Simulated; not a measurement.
# GdB2, r2SCAN +U: a self-consistent calculation at fixed positions

Program: an electronic-structure code (development build), plane waves with its own PAW datasets. The cell is a known structure type with other elements put in, then strained and with its atoms displaced. It was generated, and needn't be a real material.

## Input

Lengths are in Å, energies in eV and positions fractional. Keys for the starting density, mixing and convergence are left out.

```yaml
crystal:
  lattice:
    - [3.746836, -0.036298, -0.058174]
    - [-1.904853, 3.134361, -0.001498]
    - [-0.056989, -0.034597, 3.45856]
  atoms:
    - { symbol: Gd, position: [0.99073, 0.984601, 0.998193] }
    - { symbol: B, position: [0.33734, 0.6624, 0.493822] }
    - { symbol: B, position: [0.663768, 0.333819, 0.50211] }
kpoints:
  mp_grid: { grid: [6, 6, 5], shift: [0.0, 0.5, 0.5] }
magnetization:
  spin_polarized: false
scf:
  occupations: { method: methfessel_paxton, width: 0.1918 }
hamiltonian:
  pseudopotentials: { kind: paw }
  xc: r2scan
  hubbard:
    projectors: all-electron-ortho-atomic
    sites: [{ species: Gd, l: f, u: 6.19, j: 0.52 }]
basis:
  ecutwfc: 500
```

## Result

- Free energy: -9650.6764 eV per cell, -3216.8921 eV per atom (its zero depends on the PAW datasets)
- Energy extrapolated to zero smearing: -9650.6739 eV per cell
- Valence electrons: 24
- k-points at the start of the run: 90
- Spin: not polarised

Electrons near each atom are the smooth valence density's integral over a sphere (radii in Å: Gd 1.40, B 1.15). The spheres may overlap, only waves up to 11 Å⁻¹ are summed, and the values aren't ionic charges.

| Atom | Electrons |
|---|---|
| Gd 1 | 16.11 |
| B 2 | 2.62 |
| B 3 | 2.62 |

Eigenvalues of the Hubbard occupation matrices (for one spin):

- Gd 1 4f: 0.00 0.00 0.00 0.93 0.96 0.96 0.98

Long-wave Fourier components of the smooth valence density, as its integral over the cell times exp(-iG·r), in electrons:

| h k l | d, Å | Re | Im |
|---|---|---|---|
| 0 0 1 | 3.457 | 8.58 | 0.09 |
| 1 -1 0 | 3.239 | 9.82 | -0.41 |
| 1 0 0 | 3.181 | 9.54 | 0.66 |
| 0 1 0 | 3.115 | 9.40 | 1.05 |
| 1 0 -1 | 2.386 | 9.36 | 0.38 |
| 1 -1 -1 | 2.384 | 9.18 | -0.44 |
| 1 -1 1 | 2.343 | 9.07 | -0.22 |
| 0 1 -1 | 2.338 | 9.00 | 0.70 |
| 1 0 1 | 2.298 | 8.80 | 0.56 |
| 0 1 1 | 2.291 | 8.82 | 0.88 |
| 2 -1 0 | 1.872 | 6.54 | 0.10 |
| 1 -2 0 | 1.832 | 6.15 | -0.78 |
| 1 1 0 | 1.801 | 5.89 | 0.85 |
| 0 0 2 | 1.728 | 5.44 | 0.12 |

This state isn't known to be the ground state.
